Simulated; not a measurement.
# O9BaH2Sb2, a composed functional: a self-consistent calculation at fixed positions

Program: an electronic-structure code (development build), plane waves with its own PAW datasets. The cell is a known structure type with other elements put in, then strained and with its atoms displaced. It was generated, and needn't be a real material.

## Input

Lengths are in Å, energies in eV and positions fractional. Keys for the starting density, mixing and convergence are left out.

```yaml
crystal:
  lattice:
    - [0.00803, 3.801209, -0.014379]
    - [3.804373, 0.00803, 0.07579]
    - [1.659262, 1.951469, -12.332883]
  atoms:
    - { symbol: O, position: [0.382276, 0.3528, 0.318867] }
    - { symbol: O, position: [0.661405, 0.641377, 0.689849] }
    - { symbol: Ba, position: [0.010012, 0.987041, 0.9648] }
    - { symbol: H, position: [0.43781, 0.444958, 0.18283] }
    - { symbol: H, position: [0.603655, 0.551447, 0.812258] }
    - { symbol: O, position: [0.509122, 0.52469, 0.011695] }
    - { symbol: O, position: [0.746129, 0.288332, 0.498667] }
    - { symbol: O, position: [0.250841, 0.748521, 0.514518] }
    - { symbol: O, position: [0.932481, 0.409429, 0.177601] }
    - { symbol: O, position: [0.383166, 0.922467, 0.160684] }
    - { symbol: O, position: [0.111259, 0.631911, 0.841016] }
    - { symbol: O, position: [0.66811, 0.038754, 0.843438] }
    - { symbol: Sb, position: [0.234421, 0.224847, 0.582694] }
    - { symbol: Sb, position: [0.828856, 0.783457, 0.376757] }
kpoints:
  mp_grid: { grid: [5, 5, 2], shift: [0.5, 0.5, 0.0] }
magnetization:
  spin_polarized: false
scf:
  occupations: { method: fermi_dirac }
  lower_state_search: "off"
hamiltonian:
  pseudopotentials: { kind: paw }
  xc: { exchange: r2scan, correlation: pbesol }
basis:
  ecutwfc: 500
```

## Result

- Free energy: -24123.9265 eV per cell, -1723.1376 eV per atom (its zero depends on the PAW datasets)
- Energy extrapolated to zero smearing: -24123.6596 eV per cell
- Valence electrons: 96
- k-points at the start of the run: 26
- Spin: not polarised

Electrons near each atom are the smooth valence density's integral over a sphere (radii in Å: O 0.95, Ba 1.40, H 0.66, Sb 1.40). The spheres may overlap, only waves up to 11 Å⁻¹ are summed, and the values aren't ionic charges.

| Atom | Electrons |
|---|---|
| O 1 | 5.40 |
| O 2 | 5.32 |
| Ba 3 | 7.62 |
| H 4 | 0.34 |
| H 5 | 0.38 |
| O 6 | 5.35 |
| O 7 | 5.72 |
| O 8 | 5.73 |
| O 9 | 5.22 |
| O 10 | 5.22 |
| O 11 | 5.40 |
| O 12 | 5.41 |
| Sb 13 | 12.95 |
| Sb 14 | 12.49 |

Long-wave Fourier components of the smooth valence density, as its integral over the cell times exp(-iG·r), in electrons:

| h k l | d, Å | Re | Im |
|---|---|---|---|
| 0 0 1 | 12.356 | -11.2 | -1.07 |
| 0 0 2 | 6.178 | 10.9 | 4.34 |
| 0 0 3 | 4.119 | -5.22 | 7.67 |
| 0 1 0 | 3.781 | -3.04 | 3.17 |
| 1 0 1 | 3.761 | 1.03 | 1.81 |
| 1 0 0 | 3.753 | 0.53 | -0.38 |
| 0 1 1 | 3.736 | 2.87 | 5.95 |
| 0 1 -1 | 3.506 | 0.08 | 2.39 |
| 1 0 2 | 3.462 | -12.3 | 0.64 |
| 1 0 -1 | 3.441 | -3.94 | 2.20 |
| 0 1 2 | 3.401 | -9.75 | -0.27 |
| 0 0 4 | 3.089 | -8.15 | -6.20 |
| 0 1 -2 | 3.073 | 15.5 | -7.12 |
| 1 0 3 | 3.024 | 12.4 | 8.05 |

This state isn't known to be the ground state.
